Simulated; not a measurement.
# Mg2Mn4O8, PBE: a self-consistent calculation at fixed positions

Program: an electronic-structure code (development build), plane waves with its own PAW datasets. The cell is strained, with displaced atoms. It was generated, and needn't be a real material.

## Input

Lengths are in Å, energies in eV and positions fractional. Keys for the starting density, mixing and convergence are left out.

```yaml
crystal:
  lattice:
    - [0.033351, 5.535798, 0.139762]
    - [5.591182, 0.033351, -0.005003]
    - [2.816322, 2.671291, -4.626566]
  atoms:
    - { symbol: Mg, position: [0.975594, 0.979746, 0.053399] }
    - { symbol: Mg, position: [0.773397, 0.278626, 0.477179] }
    - { symbol: Mn, position: [0.887046, 0.664653, 0.739264] }
    - { symbol: Mn, position: [0.426966, 0.641784, 0.198248] }
    - { symbol: Mn, position: [0.38498, 0.612664, 0.757804] }
    - { symbol: Mn, position: [0.375092, 0.154008, 0.207685] }
    - { symbol: O, position: [0.627733, 0.440513, 0.237682] }
    - { symbol: O, position: [0.07671, 0.345298, 0.771656] }
    - { symbol: O, position: [0.134714, 0.355889, 0.278199] }
    - { symbol: O, position: [0.123438, 0.837694, 0.769025] }
    - { symbol: O, position: [0.132275, 0.89298, 0.245704] }
    - { symbol: O, position: [0.627464, 0.442201, 0.750036] }
    - { symbol: O, position: [0.59698, 0.881228, 0.283467] }
    - { symbol: O, position: [0.602642, 0.855617, 0.770694] }
kpoints:
  mp_grid: { grid: [4, 4, 4], shift: [0.0, 0.5, 0.0] }
magnetization:
  spin_polarized: false
scf:
  occupations: { method: fermi_dirac, width: 0.0198 }
  lower_state_search: "off"
hamiltonian:
  pseudopotentials: { kind: paw }
  xc: pbe
basis:
  ecutwfc: 420
```

## Result

- Free energy: -23979.2682 eV per cell, -1712.8049 eV per atom (its zero depends on the PAW datasets)
- Energy extrapolated to zero smearing: -23979.2499 eV per cell
- Valence electrons: 128
- k-points at the start of the run: 32
- Spin: not polarised

Electrons near each atom are the smooth valence density's integral over a sphere (radii in Å: Mg 1.40, Mn 1.40, O 0.95). The spheres may overlap, only waves up to 11 Å⁻¹ are summed, and the values aren't ionic charges.

| Atom | Electrons |
|---|---|
| Mg 1 | 11.13 |
| Mg 2 | 10.19 |
| Mn 3 | 15.65 |
| Mn 4 | 15.98 |
| Mn 5 | 15.95 |
| Mn 6 | 15.39 |
| O 7 | 5.91 |
| O 8 | 5.63 |
| O 9 | 5.79 |
| O 10 | 5.75 |
| O 11 | 5.80 |
| O 12 | 5.88 |
| O 13 | 5.71 |
| O 14 | 5.75 |

Long-wave Fourier components of the smooth valence density, as its integral over the cell times exp(-iG·r), in electrons:

| h k l | d, Å | Re | Im |
|---|---|---|---|
| 1 0 0 | 4.870 | -10.9 | -5.51 |
| 0 1 1 | 4.807 | -13.7 | -10.2 |
| 0 1 0 | 4.798 | -12.1 | 14.5 |
| 0 0 1 | 4.690 | 7.34 | -2.75 |
| 1 0 1 | 4.664 | -13.7 | 5.82 |
| 1 1 1 | 3.956 | -2.10 | 1.51 |
| 1 -1 0 | 3.908 | 10.8 | 0.74 |
| 1 1 0 | 3.075 | 13.0 | -7.02 |
| 1 -1 -1 | 3.058 | 15.7 | 4.47 |
| 1 1 2 | 2.975 | 13.2 | -0.79 |
| 1 -1 1 | 2.950 | 14.0 | -3.05 |
| 0 2 1 | 2.795 | 13.3 | -9.80 |
| 1 0 -1 | 2.781 | 11.3 | -23.7 |
| 2 0 1 | 2.765 | 12.6 | 3.50 |

This state isn't known to be the ground state.
